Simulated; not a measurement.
# Co2O6BaLa, HSE06: a self-consistent calculation at fixed positions

Program: an electronic-structure code (development build), plane waves with its own PAW datasets. The cell is a known structure type with other elements put in, at an estimated volume. It was generated, and needn't be a real material.

## Input

Lengths are in Å, energies in eV and positions fractional. Keys for the starting density, mixing and convergence are left out.

```yaml
crystal:
  lattice:
    - [3.959097, 0.0, 0.0]
    - [0.0, 3.959097, 0.0]
    - [0.0, 0.0, 7.730985]
  atoms:
    - { symbol: Co, position: [0.5, 0.5, 0.25] }
    - { symbol: Co, position: [0.5, 0.5, 0.75] }
    - { symbol: O, position: [0.5, 0.0, 0.2217] }
    - { symbol: O, position: [0.0, 0.5, 0.2217] }
    - { symbol: O, position: [0.5, 0.0, 0.7783] }
    - { symbol: O, position: [0.0, 0.5, 0.7783] }
    - { symbol: Ba, position: [0.0, 0.0, 0.0] }
    - { symbol: La, position: [0.0, 0.0, 0.5] }
    - { symbol: O, position: [0.5, 0.5, 0.0] }
    - { symbol: O, position: [0.5, 0.5, 0.5] }
kpoints:
  mp_grid: { grid: [3, 3, 2], shift: [0, 0, 0] }
magnetization:
  spin_polarized: false
scf:
  occupations: { method: fermi_dirac }
hamiltonian:
  pseudopotentials: { kind: paw }
  xc: hse06
total_charge: 2
basis:
  ecutwfc: 420
```

## Result

The hybrid ran on the mesh above. Its free energy and density were then corrected to a 5×5×3 mesh, by adding the change that a PBE run showed between the two meshes.

- Free energy: -25881.7700 eV per cell, -2588.1770 eV per atom (its zero depends on the PAW datasets)
- Valence electrons: 89
- k-points at the start of the run: 6
- Spin: not polarised

Electrons near each atom are the smooth valence density's integral over a sphere (radii in Å: Co 1.39, O 0.95, Ba 1.40, La 1.40). The spheres may overlap, only waves up to 11 Å⁻¹ are summed, and the values aren't ionic charges.

| Atom | Electrons |
|---|---|
| Co 1 | 17.04 |
| Co 2 | 17.04 |
| O 3 | 5.52 |
| O 4 | 5.52 |
| O 5 | 5.52 |
| O 6 | 5.52 |
| Ba 7 | 7.33 |
| La 8 | 7.78 |
| O 9 | 5.48 |
| O 10 | 5.63 |

Long-wave Fourier components of the smooth valence density, as its integral over the cell times exp(-iG·r), in electrons:

| h k l | d, Å | Re | Im |
|---|---|---|---|
| 0 0 1 | 7.731 | 3.38 | 0.00 |
| 0 1 0 | 3.959 | -26.8 | 0.00 |
| 1 0 0 | 3.959 | -26.8 | 0.00 |
| 0 0 2 | 3.865 | -25.4 | 0.00 |
| 0 1 1 | 3.524 | -0.33 | 0.00 |
| 0 1 -1 | 3.524 | -0.33 | 0.00 |
| 1 0 1 | 3.524 | -0.33 | 0.00 |
| 1 0 -1 | 3.524 | -0.33 | 0.00 |
| 1 1 0 | 2.800 | 21.7 | 0.00 |
| 1 -1 0 | 2.800 | 21.7 | 0.00 |
| 0 1 2 | 2.766 | 21.5 | 0.00 |
| 0 1 -2 | 2.766 | 21.5 | 0.00 |
| 1 0 2 | 2.766 | 21.5 | 0.00 |
| 1 0 -2 | 2.766 | 21.5 | 0.00 |

This state isn't known to be the ground state.
